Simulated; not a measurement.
# Si2Mo2PrC, PBE: a self-consistent calculation at fixed positions

Program: an electronic-structure code (development build), plane waves with its own PAW datasets. The cell is strained, with displaced atoms. It was generated, and needn't be a real material.

## Input

Lengths are in Å, energies in eV and positions fractional. Keys for the starting density, mixing and convergence are left out.

```yaml
crystal:
  lattice:
    - [4.139025, -0.00852, -0.0014]
    - [-0.00852, 4.139016, -0.001702]
    - [-0.001798, -0.002184, 5.378248]
  atoms:
    - { symbol: Si, position: [0.497009, 0.500661, 0.279666] }
    - { symbol: Si, position: [0.507401, 0.49082, 0.71758] }
    - { symbol: Mo, position: [0.001349, 0.50529, 0.998253] }
    - { symbol: Mo, position: [0.508322, 0.998928, 0.992817] }
    - { symbol: Pr, position: [0.983985, 0.991948, 0.499758] }
    - { symbol: C, position: [0.008897, 0.984879, 0.994028] }
kpoints:
  mp_grid: { grid: [4, 4, 4], shift: [0.0, 0.0, 0.0] }
magnetization:
  spin_polarized: true
scf:
  occupations: { method: fermi_dirac }
hamiltonian:
  pseudopotentials: { kind: paw }
  xc: pbe
total_charge: -2
basis:
  ecutwfc: 420
```

## Result

- Free energy: -18339.9837 eV per cell, -3056.6640 eV per atom (its zero depends on the PAW datasets)
- Energy extrapolated to zero smearing: -18339.8378 eV per cell
- Valence electrons: 55
- k-points at the start of the run: 36
- Spin: collinear
- Total spin moment of the cell: about 2.2 μB

Electrons near each atom are the smooth valence density's integral over a sphere (radii in Å: Si 1.40, Mo 1.40, Pr 1.40, C 1.06). The spheres may overlap, only waves up to 11 Å⁻¹ are summed, and the values aren't ionic charges. The spin moments are the program's own, from other spheres that don't overlap.

| Atom | Electrons | Spin moment, μB |
|---|---|---|
| Si 1 | 3.98 | -0.01 |
| Si 2 | 4.02 | -0.01 |
| Mo 3 | 13.45 | 0.00 |
| Mo 4 | 13.43 | 0.00 |
| Pr 5 | 10.80 | 1.94 |
| C 6 | 4.19 | -0.01 |

Long-wave Fourier components of the smooth valence density, as its integral over the cell times exp(-iG·r), in electrons:

| h k l | d, Å | Re | Im |
|---|---|---|---|
| 0 0 1 | 5.378 | 15.5 | 0.76 |
| 1 0 0 | 4.139 | 6.92 | 1.17 |
| 0 1 0 | 4.139 | 6.94 | 1.01 |
| 0 1 -1 | 3.281 | -3.34 | -0.11 |
| 1 0 -1 | 3.281 | -3.10 | -0.23 |
| 1 0 1 | 3.279 | -3.32 | -0.63 |
| 0 1 1 | 3.279 | -3.19 | 0.68 |
| 1 -1 0 | 2.933 | -5.41 | 0.08 |
| 1 1 0 | 2.921 | -5.45 | 1.63 |
| 0 0 2 | 2.689 | 19.1 | 0.92 |
| 1 -1 1 | 2.575 | -15.5 | -0.60 |
| 1 -1 -1 | 2.575 | -15.7 | 0.00 |
| 1 1 -1 | 2.568 | -15.5 | 0.29 |
| 1 1 1 | 2.566 | -15.5 | -0.30 |

This state isn't known to be the ground state. An open f shell has many self-consistent states, and a run often ends in a higher one.
